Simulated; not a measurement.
# Ge2CuAg, r2SCAN: a self-consistent calculation at fixed positions

Program: an electronic-structure code (development build), plane waves with its own PAW datasets. The cell is a known structure type with other elements put in, at an estimated volume. It was generated, and needn't be a real material.

## Input

Lengths are in Å, energies in eV and positions fractional. Keys for the starting density, mixing and convergence are left out.

```yaml
crystal:
  lattice:
    - [2.780006, 0.0, 0.0]
    - [0.0, 3.608662, 0.0]
    - [0.0, 0.0, 6.125815]
  atoms:
    - { symbol: Ge, position: [0.5, 0.5, 0.779] }
    - { symbol: Cu, position: [0.5, 0.0, 0.539] }
    - { symbol: Ag, position: [0.0, 0.5, 0.462] }
    - { symbol: Ge, position: [0.0, 0.0, 0.22] }
kpoints:
  mp_grid: { grid: [6, 5, 3], shift: [0.0, 0.0, 0.0] }
magnetization:
  spin_polarized: false
scf:
  occupations: { method: methfessel_paxton, width: 0.0531 }
  lower_state_search: "off"
hamiltonian:
  pseudopotentials: { kind: paw }
  xc: r2scan
basis:
  ecutwfc: 500
```

## Result

- Free energy: -22836.0707 eV per cell, -5709.0177 eV per atom (its zero depends on the PAW datasets)
- Energy extrapolated to zero smearing: -22836.0703 eV per cell
- Valence electrons: 66
- k-points at the start of the run: 24
- Spin: not polarised

Electrons near each atom are the smooth valence density's integral over a sphere (radii in Å: Ge 1.40, Cu 1.40, Ag 1.40). The spheres may overlap, only waves up to 11 Å⁻¹ are summed, and the values aren't ionic charges.

| Atom | Electrons |
|---|---|
| Ge 1 | 13.22 |
| Cu 2 | 19.73 |
| Ag 3 | 19.06 |
| Ge 4 | 13.25 |

Long-wave Fourier components of the smooth valence density, as its integral over the cell times exp(-iG·r), in electrons:

| h k l | d, Å | Re | Im |
|---|---|---|---|
| 0 0 1 | 6.126 | -29.0 | 0.29 |
| 0 1 0 | 3.609 | 1.59 | 0.00 |
| 0 1 1 | 3.109 | -1.77 | -12.7 |
| 0 1 -1 | 3.109 | -1.77 | 12.7 |
| 0 0 2 | 3.063 | 6.16 | -1.16 |
| 1 0 0 | 2.780 | -2.22 | 0.00 |
| 1 0 1 | 2.531 | 2.41 | -22.9 |
| 1 0 -1 | 2.531 | 2.41 | 22.9 |
| 0 1 2 | 2.335 | 2.31 | -16.4 |
| 0 1 -2 | 2.335 | 2.31 | 16.4 |
| 1 1 0 | 2.202 | -5.90 | 0.00 |
| 1 -1 0 | 2.202 | -5.90 | 0.00 |
| 1 1 1 | 2.072 | 22.5 | -0.76 |
| 1 1 -1 | 2.072 | 22.5 | 0.76 |

This state isn't known to be the ground state.
